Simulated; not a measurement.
# Mo4S8Al, a composed functional: a self-consistent calculation at fixed positions

Program: an electronic-structure code (development build), plane waves with its own PAW datasets. The cell is strained, with displaced atoms. It was generated, and needn't be a real material.

## Input

Lengths are in Å, energies in eV and positions fractional. Keys for the starting density, mixing and convergence are left out.

```yaml
crystal:
  lattice:
    - [6.867893, 0.038817, -0.01234]
    - [3.428788, 5.97907, -0.019091]
    - [3.396085, 1.978499, 5.681634]
  atoms:
    - { symbol: Mo, position: [0.404834, 0.4058, 0.393552] }
    - { symbol: S, position: [0.629474, 0.638442, 0.633052] }
    - { symbol: S, position: [0.64706, 0.632966, 0.099441] }
    - { symbol: S, position: [0.089845, 0.641483, 0.641684] }
    - { symbol: S, position: [0.640421, 0.100359, 0.638515] }
    - { symbol: Al, position: [0.990596, 0.011127, 0.003602] }
    - { symbol: S, position: [0.136003, 0.155693, 0.612144] }
    - { symbol: S, position: [0.605202, 0.1395, 0.150215] }
    - { symbol: S, position: [0.143152, 0.613792, 0.136128] }
    - { symbol: S, position: [0.139915, 0.13202, 0.136827] }
    - { symbol: Mo, position: [0.410795, 0.392244, 0.814831] }
    - { symbol: Mo, position: [0.813389, 0.401781, 0.405266] }
    - { symbol: Mo, position: [0.404122, 0.823506, 0.382078] }
kpoints:
  mp_grid: { grid: [3, 3, 3], shift: [0.0, 0.5, 0.5] }
magnetization:
  spin_polarized: false
scf:
  occupations: { method: fermi_dirac }
  lower_state_search: "off"
hamiltonian:
  pseudopotentials: { kind: paw }
  xc: { exchange: r2scan, correlation: pbe }
basis:
  ecutwfc: 500
```

## Result

- Free energy: -27668.6480 eV per cell, -2128.3575 eV per atom (its zero depends on the PAW datasets)
- Energy extrapolated to zero smearing: -27668.5500 eV per cell
- Valence electrons: 107
- k-points at the start of the run: 14
- Spin: not polarised

Electrons near each atom are the smooth valence density's integral over a sphere (radii in Å: Mo 1.40, S 1.32, Al 1.40). The spheres may overlap, only waves up to 11 Å⁻¹ are summed, and the values aren't ionic charges.

| Atom | Electrons |
|---|---|
| Mo 1 | 12.85 |
| S 2 | 5.69 |
| S 3 | 5.62 |
| S 4 | 5.44 |
| S 5 | 5.60 |
| Al 6 | 2.60 |
| S 7 | 5.51 |
| S 8 | 5.60 |
| S 9 | 5.51 |
| S 10 | 5.53 |
| Mo 11 | 12.77 |
| Mo 12 | 12.85 |
| Mo 13 | 12.76 |

Long-wave Fourier components of the smooth valence density, as its integral over the cell times exp(-iG·r), in electrons:

| h k l | d, Å | Re | Im |
|---|---|---|---|
| 0 0 1 | 5.692 | -20.9 | -10.7 |
| 0 1 0 | 5.639 | -21.2 | -10.0 |
| 1 0 0 | 5.615 | -22.4 | -8.06 |
| 1 1 1 | 5.611 | -19.8 | 10.6 |
| 1 1 0 | 4.913 | 9.37 | -0.83 |
| 0 1 1 | 4.871 | 11.2 | -0.26 |
| 1 0 1 | 4.867 | 7.93 | -0.24 |
| 0 1 -1 | 3.482 | 2.62 | 0.99 |
| 1 0 -1 | 3.472 | 4.09 | -2.29 |
| 1 1 2 | 3.454 | 3.03 | -0.20 |
| 1 2 1 | 3.446 | 3.32 | -0.93 |
| 2 1 1 | 3.434 | 3.32 | -1.92 |
| 1 -1 0 | 3.432 | 3.42 | -1.43 |
| 1 1 -1 | 2.977 | 8.57 | 10.5 |

This state isn't known to be the ground state.
